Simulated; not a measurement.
# SmCl2, r2SCAN: a self-consistent calculation at fixed positions

Program: an electronic-structure code (development build), plane waves with its own PAW datasets. The system is an isolated atom, molecule or cluster in a periodic box.

## Input

Lengths are in Å, energies in eV and positions fractional. Keys for the starting density, mixing and convergence are left out.

```yaml
crystal:
  lattice:
    - [11.661566, 0.0, 0.0]
    - [0.0, 12.735301, 0.0]
    - [0.0, 0.0, 11.634769]
  atoms:
    - { symbol: Sm, position: [0.499346033, 0.492776767, 0.500216144], spin: 5 }
    - { symbol: Cl, position: [0.628902798, 0.660190639, 0.628048107] }
    - { symbol: Cl, position: [0.371097202, 0.339809361, 0.371951893] }
kpoints:
  mp_grid: { grid: [1, 1, 1], shift: [0.0, 0.0, 0.0] }
magnetization:
  spin_polarized: true
scf:
  occupations: { method: fermi_dirac }
hamiltonian:
  pseudopotentials: { kind: paw }
  xc: r2scan
total_charge: 1
basis:
  ecutwfc: 500
```

## Result

- Free energy: -10422.9827 eV per cell, -3474.3276 eV per atom (its zero depends on the PAW datasets)
- Energy extrapolated to zero smearing: -10422.8689 eV per cell
- Valence electrons: 29
- k-points at the start of the run: 1
- Spin: collinear
- Total spin moment of the cell: about 5.0 μB

Electrons near each atom are the smooth valence density's integral over a sphere (radii in Å: Sm 1.40, Cl 1.28). The spheres may overlap, only waves up to 11 Å⁻¹ are summed, and the values aren't ionic charges. The spin moments are the program's own, from other spheres that don't overlap.

| Atom | Electrons | Spin moment, μB |
|---|---|---|
| Sm 1 | 13.45 | 5.62 |
| Cl 2 | 6.02 | -0.36 |
| Cl 3 | 6.06 | -0.26 |

Long-wave Fourier components of the smooth valence density, as its integral over the cell times exp(-iG·r), in electrons:

| h k l | d, Å | Re | Im |
|---|---|---|---|
| 0 1 0 | 12.735 | -21.5 | -0.66 |
| 1 0 0 | 11.662 | -23.5 | -0.08 |
| 0 0 1 | 11.635 | -23.6 | -0.01 |
| 1 1 0 | 8.601 | 10.4 | 0.70 |
| 1 -1 0 | 8.601 | 26.6 | -0.56 |
| 0 1 1 | 8.590 | 10.4 | 0.63 |
| 0 1 -1 | 8.590 | 26.6 | 0.64 |
| 1 0 1 | 8.236 | 13.0 | 0.08 |
| 1 0 -1 | 8.236 | 26.7 | 0.07 |
| 1 1 1 | 6.916 | -1.98 | -0.66 |
| 1 1 -1 | 6.916 | -19.9 | -0.69 |
| 1 -1 1 | 6.916 | -23.5 | 0.54 |
| 1 -1 -1 | 6.916 | -20.0 | 0.55 |
| 0 2 0 | 6.368 | 7.63 | 1.18 |

This state isn't known to be the ground state.
